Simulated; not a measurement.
# V2N2, r2SCAN +U: a self-consistent calculation at fixed positions

Program: an electronic-structure code (development build), plane waves with its own PAW datasets. The cell is a known structure type with other elements put in, at an estimated volume. It was generated, and needn't be a real material.

## Input

Lengths are in Å, energies in eV and positions fractional. Keys for the starting density, mixing and convergence are left out.

```yaml
crystal:
  lattice:
    - [3.062791, 0.0, 0.0]
    - [-1.531396, 2.652458, 0.0]
    - [0.0, 0.0, 4.900663]
  atoms:
    - { symbol: V, position: [0.3333, 0.6667, 0.0], spin: 2.0 }
    - { symbol: V, position: [0.6666, 0.3333, 0.5], spin: -2.0 }
    - { symbol: "N", position: [0.3333, 0.6667, 0.38] }
    - { symbol: "N", position: [0.6666, 0.3333, 0.88] }
kpoints:
  mp_grid: { grid: [7, 7, 4], shift: [0.0, 0.0, 0.0] }
magnetization:
  spin_polarized: true
scf:
  occupations: { method: gaussian, width: 0.1408 }
hamiltonian:
  pseudopotentials: { kind: paw }
  xc: r2scan
  hubbard:
    projectors: all-electron-ortho-atomic
    sites: [{ species: V, l: d, u_eff: 3.8 }]
basis:
  ecutwfc: 500
```

## Result

- Free energy: -6600.8757 eV per cell, -1650.2189 eV per atom (its zero depends on the PAW datasets)
- Energy extrapolated to zero smearing: -6600.8756 eV per cell
- Valence electrons: 36
- k-points at the start of the run: 60
- Spin: collinear
- Total spin moment of the cell: about -4.0 μB

Electrons near each atom are the smooth valence density's integral over a sphere (radii in Å: V 1.40, N 1.02). The spheres may overlap, only waves up to 11 Å⁻¹ are summed, and the values aren't ionic charges. The spin moments are the program's own, from other spheres that don't overlap.

| Atom | Electrons | Spin moment, μB |
|---|---|---|
| V 1 | 13.62 | -1.53 |
| V 2 | 13.62 | -1.53 |
| N 3 | 5.36 | 0.12 |
| N 4 | 5.36 | 0.12 |

Long-wave Fourier components of the smooth valence density, as the integral over the cell of the density times exp(-iG·r), in electrons:

| h k l | d, Å | Re | Im |
|---|---|---|---|
| 0 1 0 | 2.652 | -10.9 | 0.00 |
| 1 0 0 | 2.652 | -10.9 | 0.00 |
| 1 -1 0 | 2.652 | -10.9 | 0.00 |
| 0 0 2 | 2.450 | 14.6 | 5.96 |
| 0 1 1 | 2.333 | 3.29 | 8.32 |
| 0 1 -1 | 2.333 | -3.29 | 8.32 |
| 1 -1 1 | 2.333 | 3.29 | 8.32 |
| 1 -1 -1 | 2.333 | -3.29 | 8.32 |
| 1 0 1 | 2.333 | -3.29 | -8.32 |
| 1 0 -1 | 2.333 | 3.29 | -8.32 |
| 0 1 2 | 1.800 | -5.23 | -1.63 |
| 0 1 -2 | 1.800 | -5.23 | 1.63 |
| 1 -1 2 | 1.800 | -5.23 | -1.64 |
| 1 -1 -2 | 1.800 | -5.24 | 1.63 |

This state isn't known to be the ground state.
